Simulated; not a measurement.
# BiHAg2Cl6, a composed functional: a self-consistent calculation at fixed positions

Program: an electronic-structure code (development build), plane waves with its own PAW datasets. The cell is a known structure type with other elements put in, at an estimated volume. It was generated, and needn't be a real material.

## Input

Lengths are in Å, energies in eV and positions fractional. Keys for the starting density, mixing and convergence are left out.

```yaml
crystal:
  lattice:
    - [0.0, 4.892181, 4.892181]
    - [4.892181, 0.0, 4.892181]
    - [4.892181, 4.892181, 0.0]
  atoms:
    - { symbol: Bi, position: [0.0, 0.0, 0.0] }
    - { symbol: H, position: [0.5, 0.5, 0.5] }
    - { symbol: Ag, position: [0.75, 0.75, 0.75] }
    - { symbol: Ag, position: [0.25, 0.25, 0.25] }
    - { symbol: Cl, position: [0.7522, 0.7522, 0.2478] }
    - { symbol: Cl, position: [0.2478, 0.2478, 0.7522] }
    - { symbol: Cl, position: [0.2478, 0.7522, 0.7522] }
    - { symbol: Cl, position: [0.7522, 0.2478, 0.2478] }
    - { symbol: Cl, position: [0.7522, 0.2478, 0.7522] }
    - { symbol: Cl, position: [0.2478, 0.7522, 0.2478] }
kpoints:
  mp_grid: { grid: [3, 3, 3], shift: [0.0, 0.0, 0.0] }
magnetization:
  spin_polarized: false
scf:
  occupations: { method: fermi_dirac }
  lower_state_search: "off"
hamiltonian:
  pseudopotentials: { kind: paw }
  xc: { exchange: b88, correlation: pbe }
basis:
  ecutwfc: 420
```

## Result

- Free energy: -34173.9513 eV per cell, -3417.3951 eV per atom (its zero depends on the PAW datasets)
- Energy extrapolated to zero smearing: -34173.9039 eV per cell
- Valence electrons: 96
- k-points at the start of the run: 4
- Spin: not polarised

Electrons near each atom are the smooth valence density's integral over a sphere (radii in Å: Bi 1.40, H 0.66, Ag 1.40, Cl 1.28). The spheres may overlap, only waves up to 11 Å⁻¹ are summed, and the values aren't ionic charges.

| Atom | Electrons |
|---|---|
| Bi 1 | 13.10 |
| H 2 | 0.40 |
| Ag 3 | 17.62 |
| Ag 4 | 17.62 |
| Cl 5 | 6.24 |
| Cl 6 | 6.24 |
| Cl 7 | 6.24 |
| Cl 8 | 6.24 |
| Cl 9 | 6.24 |
| Cl 10 | 6.24 |

Long-wave Fourier components of the smooth valence density, as its integral over the cell times exp(-iG·r), in electrons:

| h k l | d, Å | Re | Im |
|---|---|---|---|
| 0 0 1 | 5.649 | 11.7 | 0.00 |
| 0 1 0 | 5.649 | 11.7 | 0.00 |
| 1 0 0 | 5.649 | 11.7 | 0.00 |
| 1 1 1 | 5.649 | 11.7 | 0.00 |
| 0 1 1 | 4.892 | -9.03 | 0.00 |
| 1 0 1 | 4.892 | -9.03 | 0.00 |
| 1 1 0 | 4.892 | -9.03 | 0.00 |
| 0 1 -1 | 3.459 | 28.7 | 0.00 |
| 1 0 -1 | 3.459 | 28.7 | 0.00 |
| 1 1 2 | 3.459 | 28.7 | 0.00 |
| 1 2 1 | 3.459 | 28.7 | 0.00 |
| 1 -1 0 | 3.459 | 28.7 | 0.00 |
| 2 1 1 | 3.459 | 28.7 | 0.00 |
| 0 1 2 | 2.950 | 7.07 | 0.00 |

This state isn't known to be the ground state.
